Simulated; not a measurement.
# O10V4Li2, RPBE: a self-consistent calculation at fixed positions

Program: an electronic-structure code (development build), plane waves with its own PAW datasets. The cell is strained, with displaced atoms. It was generated, and needn't be a real material.

## Input

Lengths are in Å, energies in eV and positions fractional. Keys for the starting density, mixing and convergence are left out.

```yaml
crystal:
  lattice:
    - [-11.4900989, 0.01554761, 0.05874118]
    - [-0.00256036, -5.15027343, 1.84088751]
    - [-0.0162591, 5.15986044, 1.867253]
  atoms:
    - { symbol: O, position: [0.8647268, 0.96543685, 0.06069619] }
    - { symbol: O, position: [0.12389166, 0.05487362, 0.9598785] }
    - { symbol: O, position: [0.37427963, 0.0295896, 0.93564381] }
    - { symbol: O, position: [0.63784358, 0.94301906, 0.03337662] }
    - { symbol: V, position: [0.60865853, 0.78955773, 0.20914052] }
    - { symbol: V, position: [0.40264464, 0.19904808, 0.7776236] }
    - { symbol: V, position: [0.09387401, 0.22145168, 0.7852123] }
    - { symbol: V, position: [0.90189138, 0.79666244, 0.18782167] }
    - { symbol: O, position: [0.92132089, 0.24852768, 0.76675831] }
    - { symbol: O, position: [0.07742981, 0.75974597, 0.2338012] }
    - { symbol: O, position: [0.42894222, 0.75345401, 0.2146846] }
    - { symbol: O, position: [0.57376455, 0.23140633, 0.74848029] }
    - { symbol: Li, position: [0.25348105, 0.90628812, 0.12720774] }
    - { symbol: Li, position: [0.75466621, 0.10728438, 0.88724469] }
    - { symbol: O, position: [0.75288359, 0.7328356, 0.30500473] }
    - { symbol: O, position: [0.24225813, 0.30000508, 0.73200525] }
kpoints:
  mp_grid: { grid: [2, 5, 5], shift: [0.5, 0.5, 0.0] }
magnetization:
  spin_polarized: false
scf:
  occupations: { method: fermi_dirac }
  lower_state_search: "off"
hamiltonian:
  pseudopotentials: { kind: paw }
  xc: rpbe
basis:
  ecutwfc: 420
```

## Result

- Free energy: -17782.0171 eV per cell, -1111.3761 eV per atom (its zero depends on the PAW datasets)
- Energy extrapolated to zero smearing: -17781.9304 eV per cell
- Valence electrons: 118
- k-points at the start of the run: 25
- Spin: not polarised

Electrons near each atom are the smooth valence density's integral over a sphere (radii in Å: O 0.95, V 1.40, Li 1.40). The spheres may overlap, only waves up to 11 Å⁻¹ are summed, and the values aren't ionic charges.

| Atom | Electrons |
|---|---|
| O 1 | 5.74 |
| O 2 | 5.52 |
| O 3 | 5.58 |
| O 4 | 5.58 |
| V 5 | 13.37 |
| V 6 | 13.18 |
| V 7 | 13.39 |
| V 8 | 13.75 |
| O 9 | 5.72 |
| O 10 | 5.74 |
| O 11 | 5.70 |
| O 12 | 5.73 |
| Li 13 | 2.82 |
| Li 14 | 2.97 |
| O 15 | 5.71 |
| O 16 | 5.70 |

Long-wave Fourier components of the smooth valence density, as its integral over the cell times exp(-iG·r), in electrons:

| h k l | d, Å | Re | Im |
|---|---|---|---|
| 1 0 0 | 11.490 | 0.99 | 1.68 |
| 2 0 0 | 5.745 | 9.28 | -0.40 |
| 0 1 -1 | 5.155 | -49.2 | 3.41 |
| 1 -1 1 | 4.708 | 10.1 | -1.14 |
| 1 1 -1 | 4.699 | -10.5 | 2.19 |
| 2 -1 1 | 3.842 | -14.2 | 1.87 |
| 2 1 -1 | 3.832 | -15.0 | 1.60 |
| 3 0 0 | 3.830 | 0.44 | -2.61 |
| 0 0 1 | 3.495 | 30.5 | 1.15 |
| 0 1 0 | 3.483 | 30.1 | 0.28 |
| 1 0 1 | 3.353 | 23.4 | -0.40 |
| 1 1 0 | 3.342 | -22.7 | 0.50 |
| 1 0 -1 | 3.334 | -20.5 | 1.38 |
| 1 -1 0 | 3.326 | 20.9 | 3.03 |

This state isn't known to be the ground state.
